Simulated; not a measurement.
# Ru2As2, PBE +U: a self-consistent calculation at fixed positions

Program: an electronic-structure code (development build), plane waves with its own PAW datasets. The cell is a known structure type with other elements put in, at an estimated volume. It was generated, and needn't be a real material.

## Input

Lengths are in Å, energies in eV and positions fractional. Keys for the starting density, mixing and convergence are left out.

```yaml
crystal:
  lattice:
    - [2.87407614, 2.87407614, 0.0]
    - [-2.87407614, 2.87407614, 0.0]
    - [0.0, 0.0, 5.74815228]
  atoms:
    - { symbol: Ru, position: [0.0, 0.0, 0.0], spin: 5.0 }
    - { symbol: Ru, position: [0.5, 0.5, 0.5], spin: 5.0 }
    - { symbol: As, position: [0.5, 0.0, 0.25] }
    - { symbol: As, position: [0.0, 0.5, 0.75] }
kpoints:
  mp_grid: { grid: [5, 5, 3], shift: [0.5, 0.5, 0.0] }
magnetization:
  spin_polarized: true
scf:
  occupations: { method: gaussian, width: 0.035 }
hamiltonian:
  pseudopotentials: { kind: paw }
  xc: pbe
  hubbard:
    projectors: all-electron-ortho-atomic
    sites: [{ species: Ru, l: d, u_eff: 2.45 }]
basis:
  ecutwfc: 420
```

## Result

- Free energy: -21464.1180 eV per cell, -5366.0295 eV per atom (its zero depends on the PAW datasets)
- Energy extrapolated to zero smearing: -21464.1170 eV per cell
- Valence electrons: 62
- k-points at the start of the run: 12
- Spin: collinear, with every site's spin moment under 0.01 μB

Electrons near each atom are the smooth valence density's integral over a sphere (radii in Å: Ru 1.40, As 1.40). The spheres may overlap, only waves up to 11 Å⁻¹ are summed, and the values aren't ionic charges.

| Atom | Electrons |
|---|---|
| Ru 1 | 15.07 |
| Ru 2 | 15.07 |
| As 3 | 14.15 |
| As 4 | 14.15 |

Long-wave Fourier components of the smooth valence density, as its integral over the cell times exp(-iG·r), in electrons:

| h k l | d, Å | Re | Im |
|---|---|---|---|
| 0 1 1 | 3.319 | 21.0 | -21.3 |
| 0 1 -1 | 3.319 | 21.0 | 21.3 |
| 1 0 1 | 3.319 | 21.0 | 21.3 |
| 1 0 -1 | 3.319 | 21.0 | -21.3 |
| 0 0 2 | 2.874 | -0.81 | 0.00 |
| 1 1 0 | 2.874 | -0.81 | 0.00 |
| 1 -1 0 | 2.874 | -0.81 | 0.00 |
| 0 2 0 | 2.032 | 26.4 | 0.00 |
| 1 1 2 | 2.032 | 26.4 | 0.00 |
| 1 1 -2 | 2.032 | 26.4 | 0.00 |
| 1 -1 2 | 2.032 | 26.4 | 0.00 |
| 1 -1 -2 | 2.032 | 26.4 | 0.00 |
| 2 0 0 | 2.032 | 26.4 | 0.00 |
| 0 1 3 | 1.733 | 8.83 | 12.1 |

This state isn't known to be the ground state.
